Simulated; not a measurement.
# Ge6Mn6ScGa, PBE +U: a self-consistent calculation at fixed positions

Program: an electronic-structure code (development build), plane waves with its own PAW datasets. The cell is a crystal's, with a point defect. It was generated, and needn't be a real material.

## Input

Lengths are in Å, energies in eV and positions fractional. Keys for the starting density, mixing and convergence are left out.

```yaml
crystal:
  lattice:
    - [5.366198, -0.044594, 0.082841]
    - [-2.721719, 4.562929, -0.15109]
    - [0.129631, -0.198161, 8.680818]
  atoms:
    - { symbol: Ge, position: [0.001814, 0.004328, 0.175992] }
    - { symbol: Ge, position: [0.027349, 0.019248, 0.823963] }
    - { symbol: Mn, position: [0.524568, 0.018775, 0.251068] }
    - { symbol: Mn, position: [0.488903, 0.482135, 0.239535] }
    - { symbol: Mn, position: [0.980166, 0.482326, 0.246872] }
    - { symbol: Mn, position: [0.01215, 0.504801, 0.750658] }
    - { symbol: Mn, position: [0.496406, 0.500025, 0.750211] }
    - { symbol: Mn, position: [0.504995, 0.998314, 0.751073] }
    - { symbol: Sc, position: [0.997228, 0.991765, 0.499972] }
    - { symbol: Ge, position: [0.349772, 0.681148, 0.985496] }
    - { symbol: Ge, position: [0.672155, 0.33011, 0.999305] }
    - { symbol: Ge, position: [0.333548, 0.668875, 0.50037] }
    - { symbol: Ge, position: [0.666743, 0.337002, 0.503589] }
    - { symbol: Ga, position: [0.255601, 0.023859, 0.991467] }
  symmetry: { detect: false, time_reversal: true }
kpoints:
  mp_grid: { grid: [4, 4, 2], shift: [0.0, 0.5, 0.0] }
magnetization:
  spin_polarized: true
scf:
  occupations: { method: cold, width: 0.1477 }
  lower_state_search: "off"
hamiltonian:
  pseudopotentials: { kind: paw }
  xc: pbe
  hubbard:
    projectors: all-electron-ortho-atomic
    sites: [{ species: Mn, l: d, u_eff: 3.53 }]
basis:
  ecutwfc: 420
```

## Result

- Free energy: -55063.7494 eV per cell, -3933.1250 eV per atom (its zero depends on the PAW datasets)
- Energy extrapolated to zero smearing: -55063.7473 eV per cell
- Valence electrons: 198
- k-points at the start of the run: 16
- Spin: collinear
- Total spin moment of the cell: about 21.9 μB

Electrons near each atom are the smooth valence density's integral over a sphere (radii in Å: Ge 1.40, Mn 1.40, Sc 1.40, Ga 1.40). The spheres may overlap, only waves up to 11 Å⁻¹ are summed, and the values aren't ionic charges. The spin moments are the program's own, from other spheres that don't overlap.

| Atom | Electrons | Spin moment, μB |
|---|---|---|
| Ge 1 | 13.47 | -0.04 |
| Ge 2 | 13.63 | -0.04 |
| Mn 3 | 14.52 | 3.74 |
| Mn 4 | 14.42 | 3.82 |
| Mn 5 | 14.43 | 3.77 |
| Mn 6 | 14.50 | 3.70 |
| Mn 7 | 14.48 | 3.69 |
| Mn 8 | 14.67 | 3.50 |
| Sc 9 | 9.49 | -0.17 |
| Ge 10 | 13.43 | -0.06 |
| Ge 11 | 13.66 | -0.04 |
| Ge 12 | 13.09 | -0.14 |
| Ge 13 | 13.11 | -0.14 |
| Ga 14 | 14.20 | 0.01 |

Long-wave Fourier components of the smooth valence density, as its integral over the cell times exp(-iG·r), in electrons:

| h k l | d, Å | Re | Im |
|---|---|---|---|
| 0 0 1 | 8.671 | 15.3 | 2.34 |
| 1 -1 0 | 4.650 | -15.9 | -10.2 |
| 1 0 0 | 4.586 | -18.0 | -10.2 |
| 0 1 0 | 4.537 | -4.93 | -6.10 |
| 0 0 2 | 4.335 | -23.3 | 1.13 |
| 1 -1 1 | 4.185 | 2.43 | -10.5 |
| 0 1 -1 | 4.099 | 17.0 | -2.56 |
| 1 0 1 | 4.057 | 6.77 | -11.8 |
| 1 0 -1 | 4.051 | -5.44 | -9.57 |
| 1 -1 -1 | 4.015 | 4.47 | -9.11 |
| 0 1 1 | 3.945 | 8.27 | -2.85 |
| 1 -1 2 | 3.252 | -3.30 | -12.4 |
| 0 1 -2 | 3.210 | 7.41 | 1.05 |
| 1 0 2 | 3.153 | -0.74 | -9.01 |

A later search on this cell and these settings reached a state 5.6 meV per atom lower, so the state above isn't the ground state.
